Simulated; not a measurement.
# W4Li4O15Ni2, a composed functional: a self-consistent calculation at fixed positions

Program: an electronic-structure code (development build), plane waves with its own PAW datasets. The cell is a crystal's, with a point defect. It was generated, and needn't be a real material.

## Input

Lengths are in Å, energies in eV and positions fractional. Keys for the starting density, mixing and convergence are left out.

```yaml
crystal:
  lattice:
    - [2.326713, 2.936306, -5.530258]
    - [-2.369517, 5.093633, -0.034544]
    - [5.091177, 2.217995, 5.556496]
  atoms:
    - { symbol: W, position: [0.30024, 0.238841, 0.956388] }
    - { symbol: W, position: [0.803052, 0.727224, 0.462374] }
    - { symbol: W, position: [0.204797, 0.257061, 0.536899] }
    - { symbol: W, position: [0.695295, 0.766562, 0.033023] }
    - { symbol: Li, position: [0.381702, 0.694178, 0.649387] }
    - { symbol: Li, position: [0.886223, 0.189051, 0.145857] }
    - { symbol: Li, position: [0.10559, 0.811911, 0.868229] }
    - { symbol: Li, position: [0.616677, 0.3058, 0.360597] }
    - { symbol: O, position: [0.021527, 0.214775, 0.938538] }
    - { symbol: O, position: [0.525204, 0.716216, 0.446305] }
    - { symbol: O, position: [0.470824, 0.278767, 0.549417] }
    - { symbol: O, position: [0.979281, 0.784276, 0.060933] }
    - { symbol: O, position: [0.35069, 0.399323, 0.165886] }
    - { symbol: O, position: [0.85009, 0.891207, 0.656969] }
    - { symbol: O, position: [0.146695, 0.088061, 0.336196] }
    - { symbol: O, position: [0.656726, 0.606067, 0.83665] }
    - { symbol: O, position: [0.12237, 0.611478, 0.43895] }
    - { symbol: O, position: [0.619889, 0.111854, 0.948606] }
    - { symbol: O, position: [0.386832, 0.883086, 0.065953] }
    - { symbol: O, position: [0.248653, 0.489536, 0.788223] }
    - { symbol: O, position: [0.7489, 0.973905, 0.289107] }
    - { symbol: O, position: [0.249301, 0.026728, 0.711225] }
    - { symbol: O, position: [0.747217, 0.535694, 0.206715] }
    - { symbol: Ni, position: [0.24571, 0.751124, 0.248497] }
    - { symbol: Ni, position: [0.744713, 0.256082, 0.74726] }
kpoints:
  mp_grid: { grid: [3, 4, 3], shift: [0.0, 0.0, 0.0] }
magnetization:
  spin_polarized: false
scf:
  occupations: { method: fermi_dirac, width: 0.0482 }
  lower_state_search: "off"
hamiltonian:
  pseudopotentials: { kind: paw }
  xc:
    exchange: { pbe: { weight: 1.0, kappa: 0.719, mu: 0.1004 } }
    correlation: { pbe: { weight: 1.0, beta: 0.0855 } }
basis:
  ecutwfc: 420
```

## Result

- Free energy: -61513.2931 eV per cell, -2460.5317 eV per atom (its zero depends on the PAW datasets)
- Energy extrapolated to zero smearing: -61513.2447 eV per cell
- Valence electrons: 194
- k-points at the start of the run: 19
- Spin: not polarised

Electrons near each atom are the smooth valence density's integral over a sphere (radii in Å: W 1.40, Li 1.40, O 0.95, Ni 1.38). The spheres may overlap, only waves up to 11 Å⁻¹ are summed, and the values aren't ionic charges.

| Atom | Electrons |
|---|---|
| W 1 | 13.23 |
| W 2 | 13.33 |
| W 3 | 13.43 |
| W 4 | 13.65 |
| Li 5 | 3.40 |
| Li 6 | 3.35 |
| Li 7 | 3.45 |
| Li 8 | 3.32 |
| O 9 | 5.68 |
| O 10 | 5.68 |
| O 11 | 5.73 |
| O 12 | 5.70 |
| O 13 | 5.66 |
| O 14 | 5.72 |
| O 15 | 5.69 |
| O 16 | 5.75 |
| O 17 | 5.65 |
| O 18 | 5.71 |
| O 19 | 5.67 |
| O 20 | 5.72 |
| O 21 | 5.71 |
| O 22 | 5.76 |
| O 23 | 5.77 |
| Ni 24 | 17.66 |
| Ni 25 | 17.41 |

Long-wave Fourier components of the smooth valence density, as its integral over the cell times exp(-iG·r), in electrons:

| h k l | d, Å | Re | Im |
|---|---|---|---|
| 0 0 1 | 7.628 | 5.03 | -2.25 |
| 1 0 0 | 6.270 | -4.42 | -3.88 |
| 1 0 -1 | 5.533 | 8.14 | 5.77 |
| 0 1 0 | 5.425 | 4.00 | 5.12 |
| 1 1 0 | 4.757 | -4.46 | 5.42 |
| 0 1 1 | 4.510 | 44.1 | -2.01 |
| 1 0 1 | 4.361 | -19.8 | 1.65 |
| 0 1 -1 | 4.337 | -30.2 | -2.46 |
| 1 1 -1 | 4.327 | 0.57 | -3.87 |
| 0 0 2 | 3.814 | -0.27 | 3.07 |
| 1 1 1 | 3.798 | -0.88 | -4.99 |
| 1 0 -2 | 3.670 | -1.64 | -4.44 |
| 1 -1 0 | 3.660 | 13.5 | -2.00 |
| 1 -1 -1 | 3.538 | -5.00 | -0.38 |

This state isn't known to be the ground state.
